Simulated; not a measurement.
# Te4In4Br4, r2SCAN: a self-consistent calculation at fixed positions

Program: an electronic-structure code (development build), plane waves with its own PAW datasets. The cell is a slab in vacuum. It was generated, and needn't be a real material.

## Input

Lengths are in Å, energies in eV and positions fractional. Keys for the starting density, mixing and convergence are left out.

```yaml
crystal:
  lattice:
    - [7.780227, 0.0, 0.0]
    - [-0.027735, 8.415594, 0.0]
    - [0.0, 0.0, 21.83754178]
  atoms:
    - { symbol: Te, position: [0.104045, 0.518053, 0.42887331] }
    - { symbol: Te, position: [0.611444, 0.13048, 0.40523415] }
    - { symbol: Te, position: [0.852431, 0.817076, 0.56485946] }
    - { symbol: Te, position: [0.374902, 0.228508, 0.59546624] }
    - { symbol: In, position: [0.247317, 0.23546, 0.45705807] }
    - { symbol: In, position: [0.815199, 0.456405, 0.38923795] }
    - { symbol: In, position: [0.698015, 0.094557, 0.5523665] }
    - { symbol: In, position: [0.184065, 0.960523, 0.61076205] }
    - { symbol: Br, position: [0.106879, 0.010633, 0.43098963] }
    - { symbol: Br, position: [0.59807, 0.669685, 0.42001275] }
    - { symbol: Br, position: [0.895135, 0.34428, 0.57970987] }
    - { symbol: Br, position: [0.38324, 0.726992, 0.58401431] }
kpoints:
  mp_grid: { grid: [3, 2, 1], shift: [0.5, 0.5, 0.0] }
magnetization:
  spin_polarized: false
scf:
  occupations: { method: gaussian, width: 0.1487 }
  lower_state_search: "off"
hamiltonian:
  pseudopotentials: { kind: paw }
  xc: r2scan
efield:
  axis: 3
  dipole_correction: true
basis:
  ecutwfc: 500
```

## Result

- Free energy: -61602.1897 eV per cell, -5133.5158 eV per atom (its zero depends on the PAW datasets)
- Energy extrapolated to zero smearing: -61602.1897 eV per cell
- Valence electrons: 144
- k-points at the start of the run: 3
- Spin: not polarised

Electrons near each atom are the smooth valence density's integral over a sphere (radii in Å: Te 1.40, In 1.40, Br 1.40). The spheres may overlap, only waves up to 11 Å⁻¹ are summed, and the values aren't ionic charges.

| Atom | Electrons |
|---|---|
| Te 1 | 14.20 |
| Te 2 | 13.94 |
| Te 3 | 14.02 |
| Te 4 | 14.06 |
| In 5 | 11.51 |
| In 6 | 11.42 |
| In 7 | 11.33 |
| In 8 | 11.31 |
| Br 9 | 6.24 |
| Br 10 | 6.05 |
| Br 11 | 6.05 |
| Br 12 | 6.06 |

Long-wave Fourier components of the smooth valence density, as the integral over the cell of the density times exp(-iG·r), in electrons:

| h k l | d, Å | Re | Im |
|---|---|---|---|
| 0 0 1 | 21.837 | -123 | 0.78 |
| 0 0 2 | 10.919 | 70.5 | -1.15 |
| 0 1 0 | 8.416 | 13.1 | -22.8 |
| 0 1 1 | 7.853 | -17.1 | 37.4 |
| 0 1 -1 | 7.853 | -6.22 | 1.48 |
| 1 0 0 | 7.780 | 4.66 | 0.76 |
| 1 0 1 | 7.329 | 4.90 | -2.46 |
| 1 0 -1 | 7.329 | -14.5 | 1.12 |
| 0 0 3 | 7.279 | -7.08 | 0.95 |
| 0 1 2 | 6.665 | 17.0 | -39.7 |
| 0 1 -2 | 6.665 | -1.43 | 17.8 |
| 1 0 2 | 6.336 | -6.04 | 3.69 |
| 1 0 -2 | 6.336 | 15.9 | -2.89 |
| 1 -1 0 | 5.722 | -5.33 | -15.7 |

This state isn't known to be the ground state.
